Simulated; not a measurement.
# Si2S2Zr2, PBE: a self-consistent calculation at fixed positions

Program: an electronic-structure code (development build), plane waves with its own PAW datasets. The cell matches entry 1538429 of the Crystallography Open Database, at 1.018 times its volume per atom.

## Input

Lengths are in Å, energies in eV and positions fractional. Keys for the starting density, mixing and convergence are left out.

```yaml
crystal:
  lattice:
    - [3.570879, 0.0, 0.0]
    - [0.0, 3.570879, 0.0]
    - [0.0, 0.0, 8.117463]
  atoms:
    - { symbol: Si, position: [0.0, 0.0, 0.0] }
    - { symbol: Si, position: [0.5, 0.5, 0.0] }
    - { symbol: S, position: [0.0, 0.5, 0.622] }
    - { symbol: S, position: [0.5, 0.0, 0.378] }
    - { symbol: Zr, position: [0.0, 0.5, 0.271] }
    - { symbol: Zr, position: [0.5, 0.0, 0.729] }
kpoints:
  mp_grid: { grid: [5, 5, 3], shift: [0.0, 0.0, 0.0] }
magnetization:
  spin_polarized: false
scf:
  occupations: { method: fermi_dirac }
  lower_state_search: "off"
hamiltonian:
  pseudopotentials: { kind: paw }
  xc: pbe
basis:
  ecutwfc: 420
```

## Result

- Free energy: -11450.7497 eV per cell, -1908.4583 eV per atom (its zero depends on the PAW datasets)
- Energy extrapolated to zero smearing: -11450.7141 eV per cell
- Valence electrons: 44
- k-points at the start of the run: 12
- Spin: not polarised

Electrons near each atom are the smooth valence density's integral over a sphere (radii in Å: Si 1.40, S 1.32, Zr 1.40). The spheres may overlap, only waves up to 11 Å⁻¹ are summed, and the values aren't ionic charges.

| Atom | Electrons |
|---|---|
| Si 1 | 3.57 |
| Si 2 | 3.57 |
| S 3 | 5.46 |
| S 4 | 5.46 |
| Zr 5 | 10.06 |
| Zr 6 | 10.06 |

Long-wave Fourier components of the smooth valence density, as its integral over the cell times exp(-iG·r), in electrons:

| h k l | d, Å | Re | Im |
|---|---|---|---|
| 0 0 1 | 8.117 | -3.74 | 0.00 |
| 0 0 2 | 4.059 | -10.9 | 0.00 |
| 0 1 1 | 3.269 | 0.00 | 8.67 |
| 0 1 -1 | 3.269 | 0.00 | -8.67 |
| 1 0 1 | 3.269 | 0.00 | -8.67 |
| 1 0 -1 | 3.269 | 0.00 | 8.67 |
| 0 0 3 | 2.706 | 8.14 | 0.00 |
| 0 1 2 | 2.681 | 0.00 | 1.67 |
| 0 1 -2 | 2.681 | 0.00 | -1.67 |
| 1 0 2 | 2.681 | 0.00 | -1.67 |
| 1 0 -2 | 2.681 | 0.00 | 1.67 |
| 1 1 0 | 2.525 | -11.9 | 0.00 |
| 1 -1 0 | 2.525 | -11.9 | 0.00 |
| 1 1 1 | 2.411 | 4.40 | 0.00 |

This state isn't known to be the ground state.
